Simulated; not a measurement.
# RbBr6Bi, PBE: a self-consistent calculation at fixed positions

Program: an electronic-structure code (development build), plane waves with its own PAW datasets. The cell is disordered. It was generated, and needn't be a real material.

## Input

Lengths are in Å, energies in eV and positions fractional. Keys for the starting density, mixing and convergence are left out.

```yaml
crystal:
  lattice:
    - [7.808962, 0.102452, 1.150482]
    - [0.802407, 6.029445, -0.369378]
    - [1.042096, 1.262827, 6.537426]
  atoms:
    - { symbol: Rb, position: [0.173444, 0.572179, 0.545259] }
    - { symbol: Br, position: [0.730219, 0.364308, 0.150091] }
    - { symbol: Br, position: [0.438884, 0.053378, 0.364009] }
    - { symbol: Br, position: [0.652092, 0.827918, 0.976578] }
    - { symbol: Br, position: [0.429637, 0.34165, 0.942039] }
    - { symbol: Br, position: [0.943677, 0.096578, 0.791967] }
    - { symbol: Br, position: [0.793908, 0.97633, 0.462585] }
    - { symbol: Bi, position: [0.252076, 0.87279, 0.980878] }
kpoints:
  mp_grid: { grid: [3, 3, 3], shift: [0.0, 0.0, 0.5] }
magnetization:
  spin_polarized: false
scf:
  occupations: { method: fermi_dirac }
  lower_state_search: "off"
hamiltonian:
  pseudopotentials: { kind: paw }
  xc: pbe
basis:
  ecutwfc: 420
```

## Result

- Free energy: -32363.9470 eV per cell, -4045.4934 eV per atom (its zero depends on the PAW datasets)
- Energy extrapolated to zero smearing: -32363.8289 eV per cell
- Valence electrons: 66
- k-points at the start of the run: 14
- Spin: not polarised

Electrons near each atom are the smooth valence density's integral over a sphere (radii in Å: Rb 1.40, Br 1.40, Bi 1.40). The spheres may overlap, only waves up to 11 Å⁻¹ are summed, and the values aren't ionic charges.

| Atom | Electrons |
|---|---|
| Rb 1 | 7.43 |
| Br 2 | 5.86 |
| Br 3 | 5.93 |
| Br 4 | 5.89 |
| Br 5 | 5.92 |
| Br 6 | 5.95 |
| Br 7 | 5.87 |
| Bi 8 | 12.47 |

Long-wave Fourier components of the smooth valence density, as its integral over the cell times exp(-iG·r), in electrons:

| h k l | d, Å | Re | Im |
|---|---|---|---|
| 1 0 0 | 7.503 | -4.77 | -5.72 |
| 0 0 1 | 6.394 | 11.9 | 1.62 |
| 0 1 0 | 6.000 | 13.6 | 3.54 |
| 1 0 1 | 5.732 | -2.51 | 3.68 |
| 1 1 0 | 4.922 | 8.07 | 3.27 |
| 0 1 1 | 4.646 | 1.92 | 3.62 |
| 1 1 1 | 4.562 | 7.24 | -10.7 |
| 1 -1 0 | 4.481 | -8.31 | -0.62 |
| 1 0 -1 | 4.303 | -11.5 | -9.97 |
| 0 1 -1 | 4.147 | 5.96 | 2.39 |
| 1 -1 1 | 3.824 | -5.10 | -4.90 |
| 2 0 0 | 3.752 | -12.6 | 1.82 |
| 2 0 1 | 3.728 | -5.43 | 3.26 |
| 1 -1 -1 | 3.532 | 7.34 | -15.1 |

This state isn't known to be the ground state.
